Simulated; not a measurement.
# MgPtLiIn, BLYP: a self-consistent calculation at fixed positions

Program: an electronic-structure code (development build), plane waves with its own PAW datasets. The cell is a known structure type with other elements put in, then strained and with its atoms displaced. It was generated, and needn't be a real material.

## Input

Lengths are in Å, energies in eV and positions fractional. Keys for the starting density, mixing and convergence are left out.

```yaml
crystal:
  lattice:
    - [-0.013285, 3.196326, 3.233423]
    - [3.239721, -0.021736, 3.241874]
    - [3.244416, 3.209471, -0.026431]
  atoms:
    - { symbol: Mg, position: [0.533337, 0.48484, 0.497541] }
    - { symbol: Pt, position: [0.243291, 0.241733, 0.247688] }
    - { symbol: Li, position: [0.684854, 0.799147, 0.800368] }
    - { symbol: In, position: [0.000199, 0.95929, 0.024522] }
kpoints:
  mp_grid: { grid: [5, 5, 5], shift: [0.5, 0.5, 0.0] }
magnetization:
  spin_polarized: false
scf:
  occupations: { method: fermi_dirac, width: 0.0721 }
  lower_state_search: "off"
hamiltonian:
  pseudopotentials: { kind: paw }
  xc: blyp
basis:
  ecutwfc: 420
```

## Result

- Free energy: -20297.0202 eV per cell, -5074.2551 eV per atom (its zero depends on the PAW datasets)
- Energy extrapolated to zero smearing: -20297.0099 eV per cell
- Valence electrons: 44
- k-points at the start of the run: 63
- Spin: not polarised

Electrons near each atom are the smooth valence density's integral over a sphere (radii in Å: Mg 1.40, Pt 1.40, Li 1.40, In 1.40). The spheres may overlap, only waves up to 11 Å⁻¹ are summed, and the values aren't ionic charges.

| Atom | Electrons |
|---|---|
| Mg 1 | 9.06 |
| Pt 2 | 17.06 |
| Li 3 | 2.87 |
| In 4 | 11.65 |

Long-wave Fourier components of the smooth valence density, as its integral over the cell times exp(-iG·r), in electrons:

| h k l | d, Å | Re | Im |
|---|---|---|---|
| 0 0 1 | 3.756 | 1.95 | -12.5 |
| 0 1 0 | 3.748 | 2.26 | -9.46 |
| 1 0 0 | 3.735 | 1.06 | -9.43 |
| 1 1 1 | 3.715 | -0.72 | 12.5 |
| 1 1 0 | 3.251 | 1.59 | -0.10 |
| 0 1 1 | 3.249 | 2.14 | 2.03 |
| 1 0 1 | 3.214 | 1.62 | -3.51 |
| 1 0 -1 | 2.304 | 20.8 | 0.75 |
| 0 1 -1 | 2.298 | 20.9 | 3.07 |
| 1 2 1 | 2.292 | 20.7 | 2.41 |
| 1 -1 0 | 2.288 | 20.4 | -2.32 |
| 1 1 2 | 2.282 | 20.9 | -0.67 |
| 2 1 1 | 2.273 | 20.7 | 0.14 |
| 1 1 -1 | 1.966 | -1.52 | -2.17 |

This state isn't known to be the ground state.
